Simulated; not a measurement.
# Li2PbCd, HSE06: a self-consistent calculation at fixed positions

Program: an electronic-structure code (development build), plane waves with its own PAW datasets. The cell is strained, with displaced atoms. It was generated, and needn't be a real material.

## Input

Lengths are in Å, energies in eV and positions fractional. Keys for the starting density, mixing and convergence are left out.

```yaml
crystal:
  lattice:
    - [-0.034897, 3.485194, 3.525148]
    - [3.52894, -0.025021, 3.515273]
    - [3.513614, 3.459993, -0.009696]
  atoms:
    - { symbol: Li, position: [0.246972, 0.255084, 0.24644] }
    - { symbol: Pb, position: [0.000802, 0.970513, 0.051524] }
    - { symbol: Cd, position: [0.7842, 0.739017, 0.743007] }
    - { symbol: Li, position: [0.516085, 0.50608, 0.474133] }
kpoints:
  mp_grid: { grid: [3, 3, 3], shift: [0, 0, 0] }
magnetization:
  spin_polarized: false
scf:
  occupations: { method: fermi_dirac }
hamiltonian:
  pseudopotentials: { kind: paw }
  xc: hse06
basis:
  ecutwfc: 420
```

## Result

The hybrid ran on the mesh above. Its free energy and density were then corrected to a 5×5×5 mesh, by adding the change that a PBE run showed between the two meshes.

- Free energy: -20578.6363 eV per cell, -5144.6591 eV per atom (its zero depends on the PAW datasets)
- Valence electrons: 40
- k-points at the start of the run: 14
- Spin: not polarised

Electrons near each atom are the smooth valence density's integral over a sphere (radii in Å: Li 1.40, Pb 1.40, Cd 1.40). The spheres may overlap, only waves up to 11 Å⁻¹ are summed, and the values aren't ionic charges.

| Atom | Electrons |
|---|---|
| Li 1 | 2.52 |
| Pb 2 | 12.13 |
| Cd 3 | 18.72 |
| Li 4 | 2.47 |

Long-wave Fourier components of the smooth valence density, as its integral over the cell times exp(-iG·r), in electrons:

| h k l | d, Å | Re | Im |
|---|---|---|---|
| 1 0 0 | 4.087 | 11.1 | 13.6 |
| 0 1 0 | 4.072 | 6.32 | 15.6 |
| 0 0 1 | 4.048 | 6.55 | 10.2 |
| 1 1 1 | 4.033 | 5.87 | -15.1 |
| 0 1 1 | 3.538 | -6.09 | -2.62 |
| 1 1 0 | 3.525 | -6.09 | 3.47 |
| 1 0 1 | 3.485 | -6.33 | -0.24 |
| 1 0 -1 | 2.504 | 20.2 | -1.60 |
| 1 -1 0 | 2.501 | 20.3 | -4.42 |
| 1 2 1 | 2.490 | 20.8 | -0.20 |
| 0 1 -1 | 2.478 | 19.9 | 2.69 |
| 2 1 1 | 2.478 | 20.1 | -4.57 |
| 1 1 2 | 2.465 | 20.0 | -2.91 |
| 1 -1 -1 | 2.142 | -0.09 | -6.95 |

This state isn't known to be the ground state.
